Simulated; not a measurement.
# Cs2Ti4Cl6, r2SCAN: a self-consistent calculation at fixed positions

Program: an electronic-structure code (development build), plane waves with its own PAW datasets. The cell is a known structure type with other elements put in, at an estimated volume. It was generated, and needn't be a real material.

## Input

Lengths are in Å, energies in eV and positions fractional. Keys for the starting density, mixing and convergence are left out.

```yaml
crystal:
  lattice:
    - [4.7558151, 5.9518786, 0.0]
    - [4.7558151, -5.9518786, 0.0]
    - [0.0, 0.0, -5.60238143]
  atoms:
    - { symbol: Cs, position: [0.6846, 0.3154, 0.75] }
    - { symbol: Cs, position: [0.3154, 0.6846, 0.25] }
    - { symbol: Ti, position: [0.8358, 0.8358, 0.0] }
    - { symbol: Ti, position: [0.1642, 0.1642, 0.5] }
    - { symbol: Ti, position: [0.1642, 0.1642, 0.0] }
    - { symbol: Ti, position: [0.8358, 0.8358, 0.5] }
    - { symbol: Cl, position: [0.1133, 0.8867, 0.75] }
    - { symbol: Cl, position: [0.8867, 0.1133, 0.25] }
    - { symbol: Cl, position: [0.5992, 0.831, 0.75] }
    - { symbol: Cl, position: [0.4008, 0.169, 0.25] }
    - { symbol: Cl, position: [0.831, 0.5992, 0.25] }
    - { symbol: Cl, position: [0.169, 0.4008, 0.75] }
kpoints:
  mp_grid: { grid: [3, 3, 3], shift: [0.0, 0.0, 0.5] }
magnetization:
  spin_polarized: false
scf:
  occupations: { method: gaussian, width: 0.1047 }
  lower_state_search: "off"
hamiltonian:
  pseudopotentials: { kind: paw }
  xc: r2scan
basis:
  ecutwfc: 500
```

## Result

- Free energy: -27902.8477 eV per cell, -2325.2373 eV per atom (its zero depends on the PAW datasets)
- Energy extrapolated to zero smearing: -27902.8190 eV per cell
- Valence electrons: 108
- k-points at the start of the run: 8
- Spin: not polarised

Electrons near each atom are the smooth valence density's integral over a sphere (radii in Å: Cs 1.40, Ti 1.40, Cl 1.28). The spheres may overlap, only waves up to 11 Å⁻¹ are summed, and the values aren't ionic charges.

| Atom | Electrons |
|---|---|
| Cs 1 | 6.69 |
| Cs 2 | 6.69 |
| Ti 3 | 11.20 |
| Ti 4 | 11.20 |
| Ti 5 | 11.20 |
| Ti 6 | 11.20 |
| Cl 7 | 6.36 |
| Cl 8 | 6.36 |
| Cl 9 | 6.40 |
| Cl 10 | 6.40 |
| Cl 11 | 6.40 |
| Cl 12 | 6.40 |

Long-wave Fourier components of the smooth valence density, as its integral over the cell times exp(-iG·r), in electrons:

| h k l | d, Å | Re | Im |
|---|---|---|---|
| 0 1 0 | 7.431 | 22.0 | 0.00 |
| 1 0 0 | 7.431 | 22.0 | 0.00 |
| 1 -1 0 | 5.952 | 36.9 | 0.00 |
| 1 1 0 | 4.756 | -15.9 | 0.00 |
| 0 1 1 | 4.473 | -0.08 | 0.00 |
| 0 1 -1 | 4.473 | 0.08 | 0.00 |
| 1 0 1 | 4.473 | 0.08 | 0.00 |
| 1 0 -1 | 4.473 | -0.08 | 0.00 |
| 1 -1 1 | 4.079 | -2.66 | 0.00 |
| 1 -1 -1 | 4.079 | 2.66 | 0.00 |
| 0 2 0 | 3.715 | -22.4 | 0.00 |
| 2 0 0 | 3.715 | -22.4 | 0.00 |
| 1 -2 0 | 3.662 | 22.9 | 0.00 |
| 2 -1 0 | 3.662 | 22.9 | 0.00 |

This state isn't known to be the ground state.
